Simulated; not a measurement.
# Ag6S8P2, PBE: a self-consistent calculation at fixed positions

Program: an electronic-structure code (development build), plane waves with its own PAW datasets. The cell is strained, with displaced atoms. It was generated, and needn't be a real material.

## Input

Lengths are in Å, energies in eV and positions fractional. Keys for the starting density, mixing and convergence are left out.

```yaml
crystal:
  lattice:
    - [7.591359, -0.190168, 0.121888]
    - [-0.170612, 6.922858, 0.163986]
    - [0.103685, 0.155486, 6.580355]
  atoms:
    - { symbol: Ag, position: [0.491287, 0.650512, 0.366617] }
    - { symbol: Ag, position: [0.991199, 0.357735, 0.862597] }
    - { symbol: Ag, position: [0.766813, 0.202553, 0.455763] }
    - { symbol: Ag, position: [0.738753, 0.798365, 0.949932] }
    - { symbol: Ag, position: [0.234307, 0.217606, 0.458344] }
    - { symbol: Ag, position: [0.257945, 0.823404, 0.96075] }
    - { symbol: S, position: [0.76687, 0.862326, 0.305737] }
    - { symbol: S, position: [0.72896, 0.158692, 0.802608] }
    - { symbol: S, position: [0.217058, 0.8577, 0.300884] }
    - { symbol: S, position: [0.289784, 0.126149, 0.806659] }
    - { symbol: S, position: [0.015598, 0.695565, 0.734844] }
    - { symbol: S, position: [0.516563, 0.28549, 0.240396] }
    - { symbol: S, position: [0.996255, 0.407575, 0.270976] }
    - { symbol: S, position: [0.508034, 0.54774, 0.770071] }
    - { symbol: P, position: [0.008018, 0.721536, 0.397568] }
    - { symbol: P, position: [0.508627, 0.281118, 0.916227] }
kpoints:
  mp_grid: { grid: [3, 3, 3], shift: [0.0, 0.0, 0.0] }
magnetization:
  spin_polarized: false
scf:
  occupations: { method: fermi_dirac }
  lower_state_search: "off"
hamiltonian:
  pseudopotentials: { kind: paw }
  xc: pbe
basis:
  ecutwfc: 420
```

## Result

- Free energy: -54272.0717 eV per cell, -3392.0045 eV per atom (its zero depends on the PAW datasets)
- Energy extrapolated to zero smearing: -54272.0690 eV per cell
- Valence electrons: 172
- k-points at the start of the run: 14
- Spin: not polarised

Electrons near each atom are the smooth valence density's integral over a sphere (radii in Å: Ag 1.40, S 1.32, P 1.39). The spheres may overlap, only waves up to 11 Å⁻¹ are summed, and the values aren't ionic charges.

| Atom | Electrons |
|---|---|
| Ag 1 | 17.95 |
| Ag 2 | 18.03 |
| Ag 3 | 18.22 |
| Ag 4 | 18.01 |
| Ag 5 | 18.05 |
| Ag 6 | 18.24 |
| S 7 | 5.40 |
| S 8 | 5.64 |
| S 9 | 5.77 |
| S 10 | 5.58 |
| S 11 | 5.39 |
| S 12 | 5.42 |
| S 13 | 5.27 |
| S 14 | 5.42 |
| P 15 | 5.15 |
| P 16 | 5.39 |

Long-wave Fourier components of the smooth valence density, as the integral over the cell of the density times exp(-iG·r), in electrons:

| h k l | d, Å | Re | Im |
|---|---|---|---|
| 1 0 0 | 7.581 | 1.13 | 0.66 |
| 0 1 0 | 6.910 | -0.25 | -2.51 |
| 0 0 1 | 6.572 | -0.29 | 0.30 |
| 1 -1 0 | 5.241 | -2.65 | 15.4 |
| 1 0 1 | 5.051 | 6.24 | 17.4 |
| 1 1 0 | 4.983 | 1.22 | -18.8 |
| 1 0 -1 | 4.885 | 9.58 | -15.1 |
| 0 1 1 | 4.882 | 10.3 | 30.9 |
| 0 1 -1 | 4.651 | -3.11 | 32.0 |
| 1 -1 -1 | 4.125 | -15.1 | 2.89 |
| 1 1 1 | 4.084 | -11.2 | -13.9 |
| 1 -1 1 | 4.071 | -8.75 | -16.1 |
| 1 1 -1 | 3.866 | -12.4 | 8.71 |
| 2 0 0 | 3.791 | -22.9 | 0.73 |

This state isn't known to be the ground state.
